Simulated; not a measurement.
# P6Zr3H6O18, PBE: a self-consistent calculation at fixed positions

Program: an electronic-structure code (development build), plane waves with its own PAW datasets. The cell is a slab in vacuum. It was generated, and needn't be a real material.

## Input

Lengths are in Å, energies in eV and positions fractional. Keys for the starting density, mixing and convergence are left out.

```yaml
crystal:
  lattice:
    - [5.298908, 0.0, 0.0]
    - [-2.636741, 4.570151, 0.0]
    - [0.0, 0.0, 26.709018]
  atoms:
    - { symbol: P, position: [0.314639, 0.667308, 0.037578] }
    - { symbol: P, position: [0.360533, 0.686771, 0.239803] }
    - { symbol: P, position: [0.340563, 0.671882, 0.444623] }
    - { symbol: P, position: [0.660512, 0.331126, 0.12032] }
    - { symbol: P, position: [0.677286, 0.352181, 0.318014] }
    - { symbol: P, position: [0.677599, 0.318998, 0.523152] }
    - { symbol: Zr, position: [0.011266, 0.004928, 0.181488] }
    - { symbol: Zr, position: [0.021034, 0.005371, 0.377451] }
    - { symbol: Zr, position: [0.009405, 0.999023, 0.585252] }
    - { symbol: H, position: [0.339952, 0.67011, 0.091445] }
    - { symbol: H, position: [0.338409, 0.676365, 0.294835] }
    - { symbol: H, position: [0.340262, 0.651575, 0.494481] }
    - { symbol: H, position: [0.677083, 0.332281, 0.070824] }
    - { symbol: H, position: [0.66227, 0.345144, 0.26931] }
    - { symbol: H, position: [0.675333, 0.346899, 0.474535] }
    - { symbol: O, position: [0.205822, 0.838467, 0.023502] }
    - { symbol: O, position: [0.187528, 0.827381, 0.223031] }
    - { symbol: O, position: [0.177264, 0.82609, 0.424284] }
    - { symbol: O, position: [0.164552, 0.341095, 0.019827] }
    - { symbol: O, position: [0.191043, 0.373955, 0.222651] }
    - { symbol: O, position: [0.188155, 0.374807, 0.422593] }
    - { symbol: O, position: [0.629467, 0.823512, 0.019717] }
    - { symbol: O, position: [0.637811, 0.814644, 0.224733] }
    - { symbol: O, position: [0.653824, 0.831934, 0.427097] }
    - { symbol: O, position: [0.831171, 0.178877, 0.137694] }
    - { symbol: O, position: [0.803782, 0.169823, 0.344598] }
    - { symbol: O, position: [0.831987, 0.195001, 0.541185] }
    - { symbol: O, position: [0.829291, 0.647359, 0.137029] }
    - { symbol: O, position: [0.833208, 0.648837, 0.340444] }
    - { symbol: O, position: [0.842401, 0.650222, 0.541958] }
    - { symbol: O, position: [0.377094, 0.186651, 0.139355] }
    - { symbol: O, position: [0.364859, 0.163923, 0.340963] }
    - { symbol: O, position: [0.357936, 0.165566, 0.54218] }
kpoints:
  mp_grid: { grid: [4, 4, 1], shift: [0.5, 0.0, 0.0] }
magnetization:
  spin_polarized: false
scf:
  occupations: { method: fermi_dirac, width: 0.077 }
  lower_state_search: "off"
hamiltonian:
  pseudopotentials: { kind: paw }
  xc: pbe
basis:
  ecutwfc: 420
```

## Result

- Free energy: -27400.9777 eV per cell, -830.3327 eV per atom (its zero depends on the PAW datasets)
- Energy extrapolated to zero smearing: -27400.8575 eV per cell
- Valence electrons: 180
- k-points at the start of the run: 8
- Spin: not polarised

Electrons near each atom are the smooth valence density's integral over a sphere (radii in Å: P 1.39, Zr 1.40, H 0.66, O 0.95). The spheres may overlap, only waves up to 11 Å⁻¹ are summed, and the values aren't ionic charges.

| Atom | Electrons |
|---|---|
| P 1 | 9.73 |
| P 2 | 10.20 |
| P 3 | 9.14 |
| P 4 | 9.61 |
| P 5 | 8.59 |
| P 6 | 9.39 |
| Zr 7 | 10.69 |
| Zr 8 | 11.03 |
| Zr 9 | 10.23 |
| H 10 | 0.76 |
| H 11 | 0.74 |
| H 12 | 0.83 |
| H 13 | 0.83 |
| H 14 | 0.83 |
| H 15 | 0.84 |
| O 16 | 5.95 |
| O 17 | 6.02 |
| O 18 | 5.95 |
| O 19 | 5.61 |
| O 20 | 6.00 |
| O 21 | 6.00 |
| O 22 | 5.65 |
| O 23 | 6.19 |
| O 24 | 5.94 |
| O 25 | 5.95 |
| O 26 | 5.92 |
| O 27 | 6.13 |
| O 28 | 5.98 |
| O 29 | 6.06 |
| O 30 | 5.89 |
| O 31 | 6.12 |
| O 32 | 6.00 |
| O 33 | 5.93 |

Long-wave Fourier components of the smooth valence density, as its integral over the cell times exp(-iG·r), in electrons:

| h k l | d, Å | Re | Im |
|---|---|---|---|
| 0 0 1 | 26.709 | -27.8 | -83.2 |
| 0 0 2 | 13.354 | 20.6 | -16.0 |
| 0 0 3 | 8.903 | -10.6 | -6.08 |
| 0 0 4 | 6.677 | -5.66 | -8.21 |
| 0 0 5 | 5.342 | 35.8 | 23.4 |
| 1 0 0 | 4.590 | 20.6 | -2.75 |
| 1 -1 0 | 4.579 | 18.1 | -2.10 |
| 0 1 0 | 4.570 | 23.3 | 0.54 |
| 1 0 1 | 4.524 | -13.2 | -13.1 |
| 1 0 -1 | 4.524 | -7.90 | -1.99 |
| 1 -1 1 | 4.513 | -7.75 | 2.98 |
| 1 -1 -1 | 4.513 | -9.07 | 15.7 |
| 0 1 1 | 4.505 | -6.75 | -0.77 |
| 0 1 -1 | 4.505 | -11.3 | 14.4 |

This state isn't known to be the ground state.
